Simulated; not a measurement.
# TeN2Eu2, r2SCAN with spin-orbit coupling: a self-consistent calculation at fixed positions

Program: an electronic-structure code (development build), plane waves with its own PAW datasets. The cell is a known structure type with other elements put in, at an estimated volume. It was generated, and needn't be a real material.

## Input

Lengths are in Å, energies in eV and positions fractional. Keys for the starting density, mixing and convergence are left out.

```yaml
crystal:
  lattice:
    - [0.0, 3.94372, 0.0]
    - [3.94372, 0.0, 0.0]
    - [1.97186, 1.97186, -6.239064]
  atoms:
    - { symbol: Te, position: [0.0, 0.0, 0.0] }
    - { symbol: "N", position: [0.25, 0.75, 0.5] }
    - { symbol: "N", position: [0.75, 0.25, 0.5] }
    - { symbol: Eu, position: [0.33969, 0.33969, 0.32062], spin: 7, spin_axis: [0.28854, 0.28854, -0.91296] }
    - { symbol: Eu, position: [0.66031, 0.66031, 0.67938], spin: 7, spin_axis: [0.28854, 0.28854, -0.91296] }
kpoints:
  mp_grid: { grid: [5, 5, 3], shift: [0.0, 0.0, 0.0] }
magnetization:
  noncollinear: true
  spin_orbit: true
scf:
  occupations: { method: fermi_dirac }
hamiltonian:
  pseudopotentials: { kind: paw_fr }
  xc: r2scan
basis:
  ecutwfc: 500
```

## Result

- Free energy: -25281.0911 eV per cell, -5056.2182 eV per atom (its zero depends on the PAW datasets)
- Energy extrapolated to zero smearing: -25281.0062 eV per cell
- Valence electrons: 60
- k-points at the start of the run: 24
- Spin: spinor wavefunctions
- Total spin moment of the cell: about (3.0, 3.0, -9.5) μB

Electrons near each atom are the smooth valence density's integral over a sphere (radii in Å: Te 1.40, N 1.02, Eu 1.40). The spheres may overlap, only waves up to 11 Å⁻¹ are summed, and the values aren't ionic charges. The spin moments are the program's own, under a smooth weight round each atom that overlaps its neighbours', so an atom can show some of a neighbour's spin and they needn't add up to the total.

| Atom | Electrons | Spin moment (x, y, z), μB |
|---|---|---|
| Te 1 | 14.13 | -0.05, -0.05, 0.15 |
| N 2 | 4.83 | -0.17, -0.17, 0.52 |
| N 3 | 4.83 | -0.17, -0.17, 0.52 |
| Eu 4 | 15.00 | 1.68, 1.68, -5.33 |
| Eu 5 | 15.00 | 1.68, 1.68, -5.33 |

Long-wave Fourier components of the smooth valence density, as its integral over the cell times exp(-iG·r), in electrons:

| h k l | d, Å | Re | Im |
|---|---|---|---|
| 0 0 1 | 6.239 | -7.94 | 0.00 |
| 0 1 0 | 3.760 | -1.02 | 0.00 |
| 0 1 1 | 3.760 | -1.02 | 0.00 |
| 1 0 0 | 3.760 | -1.02 | 0.00 |
| 1 0 1 | 3.760 | -1.02 | 0.00 |
| 0 0 2 | 3.119 | 4.28 | 0.00 |
| 0 1 2 | 2.862 | 27.3 | 0.00 |
| 0 1 -1 | 2.862 | 27.3 | 0.00 |
| 1 0 2 | 2.862 | 27.3 | 0.00 |
| 1 0 -1 | 2.862 | 27.3 | 0.00 |
| 1 1 1 | 2.789 | 20.2 | 0.00 |
| 1 -1 0 | 2.789 | 20.2 | 0.00 |
| 1 1 0 | 2.546 | 6.88 | 0.00 |
| 1 1 2 | 2.546 | 6.88 | 0.00 |

This state isn't known to be the ground state.
